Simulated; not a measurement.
# Li4Si2Ba2, PBE with spin-orbit coupling: a self-consistent calculation at fixed positions

Program: an electronic-structure code (development build), plane waves with its own PAW datasets. The cell matches entry 7221325 of the Crystallography Open Database, at 1.039 times its volume per atom.

## Input

Lengths are in Å, energies in eV and positions fractional. Keys for the starting density, mixing and convergence are left out.

```yaml
crystal:
  lattice:
    - [4.800881, 0.0, 0.0]
    - [0.0, 6.836698, 0.0]
    - [0.0, 0.0, 6.330276]
  atoms:
    - { symbol: Li, position: [0.0, 0.25, 0.598] }
    - { symbol: Li, position: [0.0, 0.75, 0.598] }
    - { symbol: Li, position: [0.5, 0.25, 0.402] }
    - { symbol: Li, position: [0.5, 0.75, 0.402] }
    - { symbol: Si, position: [0.0, 0.5, 0.302] }
    - { symbol: Si, position: [0.5, 0.0, 0.698] }
    - { symbol: Ba, position: [0.0, 0.0, 0.098] }
    - { symbol: Ba, position: [0.5, 0.5, 0.902] }
kpoints:
  mp_grid: { grid: [4, 3, 3], shift: [0.5, 0.0, 0.0] }
magnetization:
  noncollinear: true
  spin_orbit: true
scf:
  occupations: { method: fermi_dirac }
hamiltonian:
  pseudopotentials: { kind: paw_fr }
  xc: pbe
basis:
  ecutwfc: 420
```

## Result

- Free energy: -14000.8180 eV per cell, -1750.1022 eV per atom (its zero depends on the PAW datasets)
- Energy extrapolated to zero smearing: -14000.7911 eV per cell
- Valence electrons: 40
- k-points at the start of the run: 8
- Spin: spinor wavefunctions, with every site's spin moment under 0.01 μB

Electrons near each atom are the smooth valence density's integral over a sphere (radii in Å: Li 1.40, Si 1.40, Ba 1.40). The spheres may overlap, only waves up to 11 Å⁻¹ are summed, and the values aren't ionic charges.

| Atom | Electrons |
|---|---|
| Li 1 | 2.65 |
| Li 2 | 2.65 |
| Li 3 | 2.65 |
| Li 4 | 2.65 |
| Si 5 | 3.04 |
| Si 6 | 3.04 |
| Ba 7 | 7.35 |
| Ba 8 | 7.35 |

Long-wave Fourier components of the smooth valence density, as the integral over the cell of the density times exp(-iG·r), in electrons:

| h k l | d, Å | Re | Im |
|---|---|---|---|
| 0 0 1 | 6.330 | 1.71 | 0.00 |
| 0 1 1 | 4.645 | 0.00 | -2.04 |
| 0 1 -1 | 4.645 | 0.00 | 2.04 |
| 1 1 0 | 3.929 | 6.07 | 0.00 |
| 1 -1 0 | 3.929 | 6.07 | 0.00 |
| 1 0 1 | 3.825 | 0.00 | -4.61 |
| 1 0 -1 | 3.825 | 0.00 | 4.61 |
| 0 2 0 | 3.418 | 3.65 | 0.00 |
| 1 1 1 | 3.338 | 7.58 | 0.00 |
| 1 1 -1 | 3.338 | 7.58 | 0.00 |
| 1 -1 1 | 3.338 | 7.58 | 0.00 |
| 1 -1 -1 | 3.338 | 7.58 | 0.00 |
| 0 0 2 | 3.165 | 3.17 | 0.00 |
| 0 2 1 | 3.008 | 11.0 | 0.00 |

This state isn't known to be the ground state.
